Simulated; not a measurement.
# C4B4Tb2, PBE: a self-consistent calculation at fixed positions

Program: an electronic-structure code (development build), plane waves with its own PAW datasets. The cell matches entry 1526163 of the Crystallography Open Database, at 1.028 times its volume per atom.

## Input

Lengths are in Å, energies in eV and positions fractional. Keys for the starting density, mixing and convergence are left out.

```yaml
crystal:
  lattice:
    - [5.403736, 0.0, 0.0]
    - [0.0, 5.403736, 0.0]
    - [0.0, 0.0, 3.621462]
  atoms:
    - { symbol: C, position: [0.1626, 0.6626, 0.5] }
    - { symbol: C, position: [0.3374, 0.1626, 0.5] }
    - { symbol: C, position: [0.8374, 0.3374, 0.5] }
    - { symbol: C, position: [0.6626, 0.8374, 0.5] }
    - { symbol: B, position: [0.3622, 0.8622, 0.5] }
    - { symbol: B, position: [0.1378, 0.3622, 0.5] }
    - { symbol: B, position: [0.6378, 0.1378, 0.5] }
    - { symbol: B, position: [0.8622, 0.6378, 0.5] }
    - { symbol: Tb, position: [0.0, 0.0, 0.0] }
    - { symbol: Tb, position: [0.5, 0.5, 0.0] }
kpoints:
  mp_grid: { grid: [4, 4, 5], shift: [0.0, 0.0, 0.5] }
magnetization:
  spin_polarized: false
scf:
  occupations: { method: fermi_dirac }
  lower_state_search: "off"
hamiltonian:
  pseudopotentials: { kind: paw }
  xc: pbe
basis:
  ecutwfc: 420
```

## Result

- Free energy: -21509.3161 eV per cell, -2150.9316 eV per atom (its zero depends on the PAW datasets)
- Energy extrapolated to zero smearing: -21508.5468 eV per cell
- Valence electrons: 66
- k-points at the start of the run: 18
- Spin: not polarised

Electrons near each atom are the smooth valence density's integral over a sphere (radii in Å: C 1.06, B 1.15, Tb 1.40). The spheres may overlap, only waves up to 11 Å⁻¹ are summed, and the values aren't ionic charges.

| Atom | Electrons |
|---|---|
| C 1 | 4.26 |
| C 2 | 4.26 |
| C 3 | 4.26 |
| C 4 | 4.26 |
| B 5 | 3.72 |
| B 6 | 3.72 |
| B 7 | 3.72 |
| B 8 | 3.72 |
| Tb 9 | 16.96 |
| Tb 10 | 16.96 |

Long-wave Fourier components of the smooth valence density, as its integral over the cell times exp(-iG·r), in electrons:

| h k l | d, Å | Re | Im |
|---|---|---|---|
| 1 1 0 | 3.821 | 21.0 | 0.00 |
| 1 -1 0 | 3.821 | 21.0 | 0.00 |
| 0 0 1 | 3.622 | 8.15 | 0.00 |
| 0 2 0 | 2.702 | 16.5 | 0.00 |
| 2 0 0 | 2.702 | 16.5 | 0.00 |
| 1 1 1 | 2.628 | 25.0 | 0.00 |
| 1 1 -1 | 2.628 | 25.0 | 0.00 |
| 1 -1 1 | 2.628 | 25.0 | 0.00 |
| 1 -1 -1 | 2.628 | 25.0 | 0.00 |
| 1 2 0 | 2.417 | -2.86 | 0.00 |
| 1 -2 0 | 2.417 | 2.86 | 0.00 |
| 2 1 0 | 2.417 | 2.86 | 0.00 |
| 2 -1 0 | 2.417 | -2.86 | 0.00 |
| 0 2 1 | 2.166 | 20.4 | 0.00 |

This state isn't known to be the ground state.
